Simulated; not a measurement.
# S2F2Nd2, PBE: a self-consistent calculation at fixed positions

Program: an electronic-structure code (development build), plane waves with its own PAW datasets. The cell is strained, with displaced atoms. It was generated, and needn't be a real material.

## Input

Lengths are in Å, energies in eV and positions fractional. Keys for the starting density, mixing and convergence are left out.

```yaml
crystal:
  lattice:
    - [3.894847, 0.017791, -0.006684]
    - [0.017791, 3.872088, -0.019446]
    - [-0.011736, -0.034143, 6.800616]
  atoms:
    - { symbol: S, position: [0.222305, 0.256312, 0.644028] }
    - { symbol: S, position: [0.661056, 0.69661, 0.395831] }
    - { symbol: F, position: [0.83872, 0.309352, 0.012288] }
    - { symbol: F, position: [0.269793, 0.794184, 0.002276] }
    - { symbol: Nd, position: [0.247998, 0.196113, 0.249599] }
    - { symbol: Nd, position: [0.794202, 0.670166, 0.762622] }
kpoints:
  mp_grid: { grid: [5, 5, 3], shift: [0.5, 0.5, 0.5] }
magnetization:
  spin_polarized: false
scf:
  occupations: { method: fermi_dirac }
  lower_state_search: "off"
hamiltonian:
  pseudopotentials: { kind: paw }
  xc: pbe
basis:
  ecutwfc: 420
```

## Result

- Free energy: -18089.9061 eV per cell, -3014.9844 eV per atom (its zero depends on the PAW datasets)
- Energy extrapolated to zero smearing: -18089.3233 eV per cell
- Valence electrons: 54
- k-points at the start of the run: 38
- Spin: not polarised

Electrons near each atom are the smooth valence density's integral over a sphere (radii in Å: S 1.32, F 0.96, Nd 1.40). The spheres may overlap, only waves up to 11 Å⁻¹ are summed, and the values aren't ionic charges.

| Atom | Electrons |
|---|---|
| S 1 | 5.55 |
| S 2 | 5.51 |
| F 3 | 6.75 |
| F 4 | 6.72 |
| Nd 5 | 11.59 |
| Nd 6 | 11.71 |

Long-wave Fourier components of the smooth valence density, as the integral over the cell of the density times exp(-iG·r), in electrons:

| h k l | d, Å | Re | Im |
|---|---|---|---|
| 0 0 1 | 6.800 | 6.93 | 0.29 |
| 1 0 0 | 3.895 | 3.60 | -1.74 |
| 0 1 0 | 3.872 | -3.25 | -0.57 |
| 0 0 2 | 3.400 | -3.46 | 0.09 |
| 1 0 -1 | 3.385 | 13.8 | -3.82 |
| 0 1 -1 | 3.379 | 9.70 | 5.72 |
| 1 0 1 | 3.375 | -6.71 | 2.76 |
| 0 1 1 | 3.350 | -9.36 | -5.10 |
| 1 1 0 | 2.759 | -7.08 | -11.7 |
| 1 -1 0 | 2.733 | 3.75 | -4.75 |
| 0 1 -2 | 2.568 | 5.15 | 2.23 |
| 1 0 -2 | 2.566 | 3.85 | 1.95 |
| 1 1 -1 | 2.565 | 11.1 | -3.45 |
| 1 0 2 | 2.557 | -3.47 | -1.15 |

This state isn't known to be the ground state. Spin polarisation was switched off, and a magnetic state may lie much lower.
